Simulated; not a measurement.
# Cr4Si2O8, PBE +U: a self-consistent calculation at fixed positions

Program: an electronic-structure code (development build), plane waves with its own PAW datasets. The cell matches entry 9006276 of the Crystallography Open Database, at 1.042 times its volume per atom.

## Input

Lengths are in Å, energies in eV and positions fractional. Keys for the starting density, mixing and convergence are left out.

```yaml
crystal:
  lattice:
    - [0.0, 5.66094871, 4.86216143]
    - [2.89002861, 0.0, 4.86216143]
    - [2.89002861, 5.66094871, 0.0]
  atoms:
    - { symbol: Cr, position: [0.4816, 0.4816, 0.7684], spin: 3.0 }
    - { symbol: Cr, position: [0.7684, 0.7684, 0.4816], spin: 3.0 }
    - { symbol: Cr, position: [0.5184, 0.5184, 0.2316], spin: 3.0 }
    - { symbol: Cr, position: [0.2316, 0.2316, 0.5184], spin: 3.0 }
    - { symbol: Si, position: [0.125, 0.125, 0.125], spin: 0.0 }
    - { symbol: Si, position: [0.875, 0.875, 0.875], spin: 0.0 }
    - { symbol: O, position: [0.3229, 0.1401, 0.7747], spin: 0.0 }
    - { symbol: O, position: [0.1401, 0.3229, 0.2623], spin: 0.0 }
    - { symbol: O, position: [0.2623, 0.7747, 0.1401], spin: 0.0 }
    - { symbol: O, position: [0.7747, 0.2623, 0.3229], spin: 0.0 }
    - { symbol: O, position: [0.6771, 0.8599, 0.2253], spin: 0.0 }
    - { symbol: O, position: [0.8599, 0.6771, 0.7377], spin: 0.0 }
    - { symbol: O, position: [0.7377, 0.2253, 0.8599], spin: 0.0 }
    - { symbol: O, position: [0.2253, 0.7377, 0.6771], spin: 0.0 }
kpoints:
  mp_grid: { grid: [4, 4, 4], shift: [0.0, 0.5, 0.5] }
magnetization:
  spin_polarized: true
scf:
  occupations: { method: cold, width: 0.0322 }
hamiltonian:
  pseudopotentials: { kind: paw }
  xc: pbe
  hubbard:
    projectors: all-electron-ortho-atomic
    sites: [{ species: Cr, l: d, u_eff: 3.09 }]
basis:
  ecutwfc: 420
```

## Result

- Free energy: -19324.9297 eV per cell, -1380.3521 eV per atom (its zero depends on the PAW datasets)
- Energy extrapolated to zero smearing: -19324.9297 eV per cell
- Valence electrons: 112
- k-points at the start of the run: 32 (the crystal's symmetry wasn't imposed)
- Spin: collinear
- Total spin moment of the cell: about 0.0 μB

Electrons near each atom are the smooth valence density's integral over a sphere (radii in Å: Cr 1.40, Si 1.40, O 0.95). The spheres may overlap, only waves up to 11 Å⁻¹ are summed, and the values aren't ionic charges. The spin moments are the program's own, from other spheres that don't overlap.

| Atom | Electrons | Spin moment, μB |
|---|---|---|
| Cr 1 | 13.25 | -3.04 |
| Cr 2 | 13.25 | 3.04 |
| Cr 3 | 13.25 | 3.04 |
| Cr 4 | 13.25 | -3.04 |
| Si 5 | 6.74 | 0.00 |
| Si 6 | 6.74 | 0.00 |
| O 7 | 5.83 | -0.01 |
| O 8 | 5.83 | -0.01 |
| O 9 | 5.83 | 0.01 |
| O 10 | 5.83 | 0.01 |
| O 11 | 5.83 | 0.01 |
| O 12 | 5.83 | 0.01 |
| O 13 | 5.83 | -0.01 |
| O 14 | 5.83 | -0.01 |

Long-wave Fourier components of the smooth valence density, as its integral over the cell times exp(-iG·r), in electrons:

| h k l | d, Å | Re | Im |
|---|---|---|---|
| 0 0 1 | 4.550 | -14.2 | 0.00 |
| 0 1 0 | 4.550 | -14.2 | 0.00 |
| 1 0 0 | 4.550 | -14.2 | 0.00 |
| 1 1 1 | 4.550 | 14.2 | 0.00 |
| 2 1 1 | 3.688 | 1.12 | 0.00 |
| 0 1 -1 | 3.688 | -1.12 | 0.00 |
| 1 0 2 | 3.005 | 0.10 | 0.00 |
| 1 -1 1 | 3.005 | -0.10 | 0.00 |
| 2 0 1 | 3.005 | 0.10 | 0.00 |
| 2 1 2 | 3.005 | 0.10 | 0.00 |
| 2 0 2 | 2.830 | -26.0 | 0.00 |
| 1 1 -1 | 2.743 | 27.6 | 0.00 |
| 1 2 0 | 2.743 | -27.6 | 0.00 |
| 2 1 0 | 2.743 | -27.6 | 0.00 |

This state isn't known to be the ground state.
